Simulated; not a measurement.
# Cl4Be2, PBEsol: a self-consistent calculation at fixed positions

Program: an electronic-structure code (development build), plane waves with its own PAW datasets. The cell matches entry 1526848 of the Crystallography Open Database, at 1.021 times its volume per atom.

## Input

Lengths are in Å, energies in eV and positions fractional. Keys for the starting density, mixing and convergence are left out.

```yaml
crystal:
  lattice:
    - [0.0, 0.0, 5.263096]
    - [5.321497, 0.0, 0.0]
    - [2.660748, 4.937362, -2.631548]
  atoms:
    - { symbol: Cl, position: [0.11171, 0.09529, 0.22342] }
    - { symbol: Cl, position: [0.88829, 0.90471, 0.77658] }
    - { symbol: Cl, position: [0.38829, 0.31871, 0.77658] }
    - { symbol: Cl, position: [0.61171, 0.68129, 0.22342] }
    - { symbol: Be, position: [0.25, 0.0, 0.0] }
    - { symbol: Be, position: [0.75, 0.0, 0.0] }
kpoints:
  mp_grid: { grid: [4, 4, 4], shift: [0.0, 0.0, 0.0] }
magnetization:
  spin_polarized: false
scf:
  occupations: { method: gaussian, width: 0.2676 }
  lower_state_search: "off"
hamiltonian:
  pseudopotentials: { kind: paw }
  xc: pbesol
basis:
  ecutwfc: 420
```

## Result

- Free energy: -4432.4165 eV per cell, -738.7361 eV per atom (its zero depends on the PAW datasets)
- Energy extrapolated to zero smearing: -4432.4165 eV per cell
- Valence electrons: 32
- k-points at the start of the run: 18
- Spin: not polarised

Electrons near each atom are the smooth valence density's integral over a sphere (radii in Å: Cl 1.28, Be 1.31). The spheres may overlap, only waves up to 11 Å⁻¹ are summed, and the values aren't ionic charges.

| Atom | Electrons |
|---|---|
| Cl 1 | 6.29 |
| Cl 2 | 6.29 |
| Cl 3 | 6.29 |
| Cl 4 | 6.29 |
| Be 5 | 2.55 |
| Be 6 | 2.55 |

Long-wave Fourier components of the smooth valence density, as its integral over the cell times exp(-iG·r), in electrons:

| h k l | d, Å | Re | Im |
|---|---|---|---|
| 0 0 1 | 4.937 | 5.95 | 0.00 |
| 0 1 0 | 4.685 | 6.46 | 0.00 |
| 0 1 1 | 4.685 | 6.46 | 0.00 |
| 1 1 1 | 2.982 | -13.1 | 0.00 |
| 1 1 -1 | 2.982 | 13.1 | 0.00 |
| 1 -1 0 | 2.982 | 13.1 | 0.00 |
| 1 -1 -2 | 2.982 | -13.1 | 0.00 |
| 0 1 2 | 2.799 | -1.00 | 0.00 |
| 0 1 -1 | 2.799 | -1.00 | 0.00 |
| 0 2 1 | 2.661 | -8.92 | 0.00 |
| 2 0 -1 | 2.631 | 10.8 | 0.00 |
| 0 0 2 | 2.469 | -8.66 | 0.00 |
| 0 2 0 | 2.342 | -0.96 | 0.00 |
| 0 2 2 | 2.342 | -0.96 | 0.00 |

This state isn't known to be the ground state.
